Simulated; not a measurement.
# Pd2Tl4, a composed functional: a self-consistent calculation at fixed positions

Program: an electronic-structure code (development build), plane waves with its own PAW datasets. The cell matches entry 1524515 of the Crystallography Open Database, at 1.023 times its volume per atom.

## Input

Lengths are in Å, energies in eV and positions fractional. Keys for the starting density, mixing and convergence are left out.

```yaml
crystal:
  lattice:
    - [-3.38134249, 3.38134249, 2.89570272]
    - [3.38134249, -3.38134249, 2.89570272]
    - [3.38134249, 3.38134249, -2.89570272]
  atoms:
    - { symbol: Pd, position: [0.25, 0.25, 0.0] }
    - { symbol: Pd, position: [0.75, 0.75, 0.0] }
    - { symbol: Tl, position: [0.6656, 0.1656, 0.8312] }
    - { symbol: Tl, position: [0.1656, 0.3344, 0.5] }
    - { symbol: Tl, position: [0.3344, 0.8344, 0.1688] }
    - { symbol: Tl, position: [0.8344, 0.6656, 0.5] }
kpoints:
  mp_grid: { grid: [3, 3, 2], shift: [0, 0, 0] }
magnetization:
  spin_polarized: false
scf:
  occupations: { method: fermi_dirac }
hamiltonian:
  pseudopotentials: { kind: paw }
  xc:
    exchange: pbe
    correlation: pbe
    exx: { coeff: 0.13, omega: 0.149 }
basis:
  ecutwfc: 420
```

## Result

The hybrid ran on the mesh above. Its free energy and density were then corrected to a 4×4×4 mesh, by adding the change that a PBE run showed between the two meshes.

- Free energy: -59733.2328 eV per cell, -9955.5388 eV per atom (its zero depends on the PAW datasets)
- Valence electrons: 88
- k-points at the start of the run: 8
- Spin: not polarised

Electrons near each atom are the smooth valence density's integral over a sphere (radii in Å: Pd 1.40, Tl 1.40). The spheres may overlap, only waves up to 11 Å⁻¹ are summed, and the values aren't ionic charges.

| Atom | Electrons |
|---|---|
| Pd 1 | 17.30 |
| Pd 2 | 17.30 |
| Tl 3 | 11.31 |
| Tl 4 | 11.31 |
| Tl 5 | 11.31 |
| Tl 6 | 11.31 |

Long-wave Fourier components of the smooth valence density, as its integral over the cell times exp(-iG·r), in electrons:

| h k l | d, Å | Re | Im |
|---|---|---|---|
| 0 0 1 | 4.782 | 20.0 | 0.00 |
| 1 -1 0 | 4.782 | 20.0 | 0.00 |
| 1 -1 1 | 3.381 | 10.4 | 0.00 |
| 1 -1 -1 | 3.381 | 10.4 | 0.00 |
| 1 1 -1 | 2.896 | 3.84 | 0.00 |
| 0 1 1 | 2.681 | 18.2 | 0.00 |
| 0 1 -2 | 2.681 | -18.2 | 0.00 |
| 1 0 1 | 2.681 | -18.2 | 0.00 |
| 1 0 -2 | 2.681 | 18.2 | 0.00 |
| 1 -2 0 | 2.681 | -18.2 | 0.00 |
| 1 -2 1 | 2.681 | 18.2 | 0.00 |
| 2 -1 0 | 2.681 | 18.2 | 0.00 |
| 2 -1 -1 | 2.681 | -18.2 | 0.00 |
| 0 2 -1 | 2.477 | -25.1 | 0.00 |

This state isn't known to be the ground state.
